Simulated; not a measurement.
# Te4B4Cl4, LDA: a self-consistent calculation at fixed positions

Program: an electronic-structure code (development build), plane waves with its own PAW datasets. The cell is a known structure type with other elements put in, then strained and with its atoms displaced. It was generated, and needn't be a real material.

## Input

Lengths are in Å, energies in eV and positions fractional. Keys for the starting density, mixing and convergence are left out.

```yaml
crystal:
  lattice:
    - [6.435289, -0.001946, 0.011862]
    - [-0.002006, 6.909916, 0.081034]
    - [3.061847, 0.078143, 6.62103]
  atoms:
    - { symbol: Te, position: [0.786605, 0.182174, 0.429701] }
    - { symbol: Te, position: [0.697859, 0.642879, 0.067661] }
    - { symbol: Te, position: [0.203039, 0.885015, 0.543609] }
    - { symbol: Te, position: [0.263783, 0.377868, 0.958738] }
    - { symbol: B, position: [0.826912, 0.289941, 0.132856] }
    - { symbol: B, position: [0.621683, 0.803746, 0.427563] }
    - { symbol: B, position: [0.115716, 0.71993, 0.856367] }
    - { symbol: B, position: [0.379544, 0.199905, 0.628074] }
    - { symbol: Cl, position: [0.795522, 0.107605, 0.930667] }
    - { symbol: Cl, position: [0.711308, 0.604503, 0.595199] }
    - { symbol: Cl, position: [0.21671, 0.905948, 0.058927] }
    - { symbol: Cl, position: [0.287686, 0.385036, 0.389263] }
kpoints:
  mp_grid: { grid: [3, 3, 3], shift: [0.5, 0.0, 0.5] }
magnetization:
  spin_polarized: false
scf:
  occupations: { method: methfessel_paxton, width: 0.0121 }
  lower_state_search: "off"
hamiltonian:
  pseudopotentials: { kind: paw }
  xc: lda
basis:
  ecutwfc: 420
```

## Result

- Free energy: -32079.3557 eV per cell, -2673.2796 eV per atom (its zero depends on the PAW datasets)
- Energy extrapolated to zero smearing: -32079.3557 eV per cell
- Valence electrons: 104
- k-points at the start of the run: 14
- Spin: not polarised

Electrons near each atom are the smooth valence density's integral over a sphere (radii in Å: Te 1.40, B 1.15, Cl 1.28). The spheres may overlap, only waves up to 11 Å⁻¹ are summed, and the values aren't ionic charges.

| Atom | Electrons |
|---|---|
| Te 1 | 14.08 |
| Te 2 | 13.91 |
| Te 3 | 13.97 |
| Te 4 | 13.91 |
| B 5 | 2.46 |
| B 6 | 2.18 |
| B 7 | 2.22 |
| B 8 | 2.17 |
| Cl 9 | 6.15 |
| Cl 10 | 6.12 |
| Cl 11 | 6.09 |
| Cl 12 | 6.09 |

Long-wave Fourier components of the smooth valence density, as its integral over the cell times exp(-iG·r), in electrons:

| h k l | d, Å | Re | Im |
|---|---|---|---|
| 0 1 0 | 6.909 | -1.64 | -3.02 |
| 0 0 1 | 6.614 | 1.02 | -3.75 |
| 1 0 0 | 5.836 | 1.03 | -0.13 |
| 1 0 1 | 5.737 | 8.88 | 0.41 |
| 0 1 1 | 4.835 | -20.1 | 4.04 |
| 0 1 -1 | 4.722 | -13.5 | 0.40 |
| 1 -1 0 | 4.481 | 8.40 | -0.74 |
| 1 1 1 | 4.436 | -23.1 | 2.21 |
| 1 1 0 | 4.435 | 10.4 | -5.12 |
| 1 -1 1 | 4.392 | 24.7 | 7.41 |
| 1 0 -1 | 3.675 | -11.9 | -2.27 |
| 1 0 2 | 3.601 | 3.03 | -0.28 |
| 0 2 0 | 3.454 | -8.59 | 2.92 |
| 0 0 2 | 3.307 | 38.4 | 0.26 |

This state isn't known to be the ground state.
